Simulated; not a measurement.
# As2B2O8, PBE: a self-consistent calculation at fixed positions

Program: an electronic-structure code (development build), plane waves with its own PAW datasets. The cell is disordered. It was generated, and needn't be a real material.

## Input

Lengths are in Å, energies in eV and positions fractional. Keys for the starting density, mixing and convergence are left out.

```yaml
crystal:
  lattice:
    - [4.627938, -1.39111, 0.227052]
    - [0.066902, 5.542407, 0.057452]
    - [-1.315372, -0.073787, 5.231122]
  atoms:
    - { symbol: As, position: [0.149452, 0.850616, 0.244971] }
    - { symbol: As, position: [0.947782, 0.792655, 0.71365] }
    - { symbol: B, position: [0.341113, 0.593763, 0.602067] }
    - { symbol: B, position: [0.859554, 0.158349, 0.962572] }
    - { symbol: O, position: [0.221215, 0.42152, 0.216407] }
    - { symbol: O, position: [0.66379, 0.517964, 0.347416] }
    - { symbol: O, position: [0.59996, 0.566146, 0.970322] }
    - { symbol: O, position: [0.238082, 0.186393, 0.574477] }
    - { symbol: O, position: [0.55152, 0.997436, 0.614068] }
    - { symbol: O, position: [0.897984, 0.345053, 0.608356] }
    - { symbol: O, position: [0.639797, 0.148274, 0.282533] }
    - { symbol: O, position: [0.34643, 0.200513, 0.967367] }
kpoints:
  mp_grid: { grid: [4, 4, 4], shift: [0.5, 0.0, 0.5] }
magnetization:
  spin_polarized: false
scf:
  occupations: { method: fermi_dirac }
  lower_state_search: "off"
hamiltonian:
  pseudopotentials: { kind: paw }
  xc: pbe
basis:
  ecutwfc: 420
```

## Result

- Free energy: -14527.0834 eV per cell, -1210.5903 eV per atom (its zero depends on the PAW datasets)
- Energy extrapolated to zero smearing: -14526.9429 eV per cell
- Valence electrons: 84
- k-points at the start of the run: 32
- Spin: not polarised

Electrons near each atom are the smooth valence density's integral over a sphere (radii in Å: As 1.40, B 1.15, O 0.95). The spheres may overlap, only waves up to 11 Å⁻¹ are summed, and the values aren't ionic charges.

| Atom | Electrons |
|---|---|
| As 1 | 13.44 |
| As 2 | 13.55 |
| B 3 | 1.98 |
| B 4 | 1.92 |
| O 5 | 5.27 |
| O 6 | 5.24 |
| O 7 | 5.27 |
| O 8 | 5.27 |
| O 9 | 5.32 |
| O 10 | 5.27 |
| O 11 | 5.23 |
| O 12 | 5.23 |

Long-wave Fourier components of the smooth valence density, as its integral over the cell times exp(-iG·r), in electrons:

| h k l | d, Å | Re | Im |
|---|---|---|---|
| 0 1 0 | 5.319 | 4.51 | 3.39 |
| 0 0 1 | 5.293 | -7.62 | -2.03 |
| 1 0 0 | 4.563 | 6.20 | -4.28 |
| 1 -1 0 | 4.076 | 5.30 | -20.0 |
| 0 1 -1 | 3.871 | -1.15 | -2.50 |
| 1 0 -1 | 3.842 | 5.30 | -9.12 |
| 0 1 1 | 3.643 | -5.72 | 3.26 |
| 1 -1 -1 | 3.446 | 9.77 | -8.15 |
| 1 0 1 | 3.167 | -13.8 | 2.20 |
| 1 1 0 | 3.063 | 1.81 | 6.43 |
| 1 -1 1 | 3.049 | 5.77 | 6.43 |
| 1 1 -1 | 2.863 | 5.65 | 14.7 |
| 0 2 0 | 2.659 | -6.44 | 6.17 |
| 0 0 2 | 2.646 | -13.7 | -9.14 |

This state isn't known to be the ground state.
